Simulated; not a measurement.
# Ca4Ga4Pt4, PBE: a self-consistent calculation at fixed positions

Program: an electronic-structure code (development build), plane waves with its own PAW datasets. The cell is a slab in vacuum. It was generated, and needn't be a real material.

## Input

Lengths are in Å, energies in eV and positions fractional. Keys for the starting density, mixing and convergence are left out.

```yaml
crystal:
  lattice:
    - [7.765159, 0.0, 0.0]
    - [0.047599, 7.283704, 0.0]
    - [0.0, 0.0, 19.32622]
  atoms:
    - { symbol: Ca, position: [0.692767, 0.009658, 0.44306926] }
    - { symbol: Ca, position: [0.195562, 0.486755, 0.55848034] }
    - { symbol: Ca, position: [0.809602, 0.506112, 0.439817] }
    - { symbol: Ca, position: [0.318126, 0.98806, 0.55844682] }
    - { symbol: Ga, position: [0.076237, 0.171688, 0.44132106] }
    - { symbol: Ga, position: [0.579238, 0.326981, 0.55909829] }
    - { symbol: Ga, position: [0.41694, 0.66981, 0.44095927] }
    - { symbol: Ga, position: [0.928353, 0.825991, 0.55689975] }
    - { symbol: Pt, position: [0.403992, 0.300328, 0.44210155] }
    - { symbol: Pt, position: [0.906555, 0.199903, 0.5582381] }
    - { symbol: Pt, position: [0.108593, 0.792959, 0.44445947] }
    - { symbol: Pt, position: [0.613599, 0.702196, 0.56018301] }
kpoints:
  mp_grid: { grid: [3, 3, 1], shift: [0.5, 0.0, 0.0] }
magnetization:
  spin_polarized: false
scf:
  occupations: { method: cold, width: 0.0139 }
  lower_state_search: "off"
hamiltonian:
  pseudopotentials: { kind: paw }
  xc: pbe
efield:
  axis: 3
  dipole_correction: true
basis:
  ecutwfc: 420
```

## Result

- Free energy: -72494.9871 eV per cell, -6041.2489 eV per atom (its zero depends on the PAW datasets)
- Energy extrapolated to zero smearing: -72494.9865 eV per cell
- Valence electrons: 164
- k-points at the start of the run: 5
- Spin: not polarised

Electrons near each atom are the smooth valence density's integral over a sphere (radii in Å: Ca 1.40, Ga 1.40, Pt 1.40). The spheres may overlap, only waves up to 11 Å⁻¹ are summed, and the values aren't ionic charges.

| Atom | Electrons |
|---|---|
| Ca 1 | 8.39 |
| Ca 2 | 8.40 |
| Ca 3 | 8.38 |
| Ca 4 | 8.39 |
| Ga 5 | 11.87 |
| Ga 6 | 11.88 |
| Ga 7 | 11.90 |
| Ga 8 | 11.93 |
| Pt 9 | 16.86 |
| Pt 10 | 16.86 |
| Pt 11 | 16.90 |
| Pt 12 | 16.84 |

Long-wave Fourier components of the smooth valence density, as the integral over the cell of the density times exp(-iG·r), in electrons:

| h k l | d, Å | Re | Im |
|---|---|---|---|
| 0 0 1 | 19.326 | -151 | 0.38 |
| 0 0 2 | 9.663 | 116 | -0.59 |
| 1 0 0 | 7.765 | 0.43 | -0.25 |
| 0 1 0 | 7.284 | -0.69 | -0.02 |
| 1 0 1 | 7.205 | -11.6 | 0.64 |
| 1 0 -1 | 7.205 | 10.5 | 0.03 |
| 0 1 1 | 6.816 | 0.24 | 0.42 |
| 0 1 -1 | 6.816 | 0.77 | -0.50 |
| 0 0 3 | 6.442 | -66.5 | 0.52 |
| 1 0 2 | 6.053 | 20.8 | -1.14 |
| 1 0 -2 | 6.053 | -19.0 | 0.05 |
| 0 1 2 | 5.816 | 0.40 | -0.62 |
| 0 1 -2 | 5.816 | -0.42 | 1.00 |
| 1 1 0 | 5.330 | 22.2 | 0.56 |

This state isn't known to be the ground state.
